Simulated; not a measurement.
# Sb2Pb2O4Cl2, BLYP: a self-consistent calculation at fixed positions

Program: an electronic-structure code (development build), plane waves with its own PAW datasets. The cell is a crystal's, with a point defect. It was generated, and needn't be a real material.

## Input

Lengths are in Å, energies in eV and positions fractional. Keys for the starting density, mixing and convergence are left out.

```yaml
crystal:
  lattice:
    - [5.515214, -0.000744, 0.042351]
    - [2.75842, -6.033342, 0.035742]
    - [-0.041179, 0.012962, -5.318744]
  atoms:
    - { symbol: Sb, position: [0.421524, 0.212132, 0.752183] }
    - { symbol: Pb, position: [0.660956, 0.755552, 0.252268] }
    - { symbol: Sb, position: [0.103224, 0.811425, 0.765351] }
    - { symbol: Pb, position: [0.917968, 0.128311, 0.224622] }
    - { symbol: O, position: [0.194342, 0.031858, 0.992798] }
    - { symbol: O, position: [0.763429, 0.023272, 0.484428] }
    - { symbol: O, position: [0.773279, 0.985504, 0.059606] }
    - { symbol: O, position: [0.240487, 0.994575, 0.544534] }
    - { symbol: Cl, position: [0.75021, 0.50771, 0.756762] }
    - { symbol: Cl, position: [0.210588, 0.472936, 0.203192] }
kpoints:
  mp_grid: { grid: [4, 3, 4], shift: [0.5, 0.0, 0.5] }
magnetization:
  spin_polarized: false
scf:
  occupations: { method: methfessel_paxton, width: 0.1176 }
  lower_state_search: "off"
hamiltonian:
  pseudopotentials: { kind: paw }
  xc: blyp
basis:
  ecutwfc: 420
```

## Result

- Free energy: -41310.6468 eV per cell, -4131.0647 eV per atom (its zero depends on the PAW datasets)
- Energy extrapolated to zero smearing: -41310.6479 eV per cell
- Valence electrons: 96
- k-points at the start of the run: 24
- Spin: not polarised

Electrons near each atom are the smooth valence density's integral over a sphere (radii in Å: Sb 1.40, Pb 1.40, O 0.95, Cl 1.28). The spheres may overlap, only waves up to 11 Å⁻¹ are summed, and the values aren't ionic charges.

| Atom | Electrons |
|---|---|
| Sb 1 | 12.73 |
| Pb 2 | 11.98 |
| Sb 3 | 13.08 |
| Pb 4 | 13.54 |
| O 5 | 5.82 |
| O 6 | 5.78 |
| O 7 | 6.03 |
| O 8 | 5.67 |
| Cl 9 | 6.21 |
| Cl 10 | 6.23 |

Long-wave Fourier components of the smooth valence density, as its integral over the cell times exp(-iG·r), in electrons:

| h k l | d, Å | Re | Im |
|---|---|---|---|
| 0 1 0 | 6.033 | 26.5 | 0.60 |
| 0 0 1 | 5.318 | 4.59 | 1.64 |
| 1 1 0 | 5.016 | 3.68 | 5.60 |
| 1 0 0 | 5.015 | 7.49 | 2.10 |
| 0 1 -1 | 3.999 | -2.51 | 0.64 |
| 0 1 1 | 3.980 | 1.76 | -1.88 |
| 1 1 -1 | 3.679 | 8.66 | -1.63 |
| 1 0 -1 | 3.671 | -14.2 | 3.56 |
| 1 0 1 | 3.627 | 21.9 | -6.27 |
| 1 1 1 | 3.620 | -6.49 | 3.55 |
| 1 2 0 | 3.250 | 15.6 | 2.79 |
| 1 -1 0 | 3.249 | 11.7 | -4.99 |
| 0 2 0 | 3.017 | 2.31 | -6.01 |
| 1 2 -1 | 2.789 | 27.9 | 3.47 |

This state isn't known to be the ground state.
